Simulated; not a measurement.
# Y2O4Cu2, PBE: a self-consistent calculation at fixed positions

Program: an electronic-structure code (development build), plane waves with its own PAW datasets. The cell is strained, with displaced atoms. It was generated, and needn't be a real material.

## Input

Lengths are in Å, energies in eV and positions fractional. Keys for the starting density, mixing and convergence are left out.

```yaml
crystal:
  lattice:
    - [1.674073, 3.024125, 0.069964]
    - [-1.717115, 3.048976, -0.02132]
    - [0.29415, 0.090499, 11.246678]
  atoms:
    - { symbol: "Y", position: [0.028091, 0.989477, 0.006443] }
    - { symbol: "Y", position: [0.993, 0.01073, 0.504875] }
    - { symbol: O, position: [0.303028, 0.337949, 0.084212] }
    - { symbol: O, position: [0.704937, 0.654323, 0.59032] }
    - { symbol: O, position: [0.330167, 0.343813, 0.401855] }
    - { symbol: O, position: [0.668537, 0.610799, 0.906723] }
    - { symbol: Cu, position: [0.32826, 0.35553, 0.241146] }
    - { symbol: Cu, position: [0.675037, 0.652759, 0.728915] }
kpoints:
  mp_grid: { grid: [6, 6, 2], shift: [0.5, 0.5, 0.0] }
magnetization:
  spin_polarized: true
scf:
  occupations: { method: fermi_dirac, width: 0.0542 }
hamiltonian:
  pseudopotentials: { kind: paw }
  xc: pbe
basis:
  ecutwfc: 420
```

## Result

- Free energy: -23224.7763 eV per cell, -2903.0970 eV per atom (its zero depends on the PAW datasets)
- Energy extrapolated to zero smearing: -23224.7763 eV per cell
- Valence electrons: 84
- k-points at the start of the run: 36
- Spin: collinear, with every site's spin moment under 0.01 μB

Electrons near each atom are the smooth valence density's integral over a sphere (radii in Å: Y 1.40, O 0.95, Cu 1.40). The spheres may overlap, only waves up to 11 Å⁻¹ are summed, and the values aren't ionic charges.

| Atom | Electrons |
|---|---|
| Y 1 | 9.29 |
| Y 2 | 9.18 |
| O 3 | 5.85 |
| O 4 | 6.03 |
| O 5 | 5.75 |
| O 6 | 5.72 |
| Cu 7 | 19.18 |
| Cu 8 | 19.67 |

Long-wave Fourier components of the smooth valence density, as the integral over the cell of the density times exp(-iG·r), in electrons:

| h k l | d, Å | Re | Im |
|---|---|---|---|
| 0 0 1 | 11.233 | -1.16 | -0.19 |
| 0 0 2 | 5.617 | -7.96 | -7.10 |
| 0 0 3 | 3.744 | 4.53 | 0.90 |
| 1 1 0 | 3.036 | -10.8 | -0.67 |
| 0 1 0 | 2.977 | -17.7 | -0.56 |
| 1 1 1 | 2.943 | 35.5 | 0.69 |
| 1 0 0 | 2.939 | -10.1 | -0.50 |
| 1 1 -1 | 2.919 | -32.4 | 1.26 |
| 0 1 -1 | 2.906 | 30.3 | -2.46 |
| 1 0 1 | 2.882 | -33.8 | -3.95 |
| 0 1 1 | 2.851 | -30.2 | -2.49 |
| 0 0 4 | 2.808 | 24.4 | 7.70 |
| 1 0 -1 | 2.807 | 33.5 | -4.62 |
| 1 1 2 | 2.690 | 16.0 | 2.30 |

This state isn't known to be the ground state.
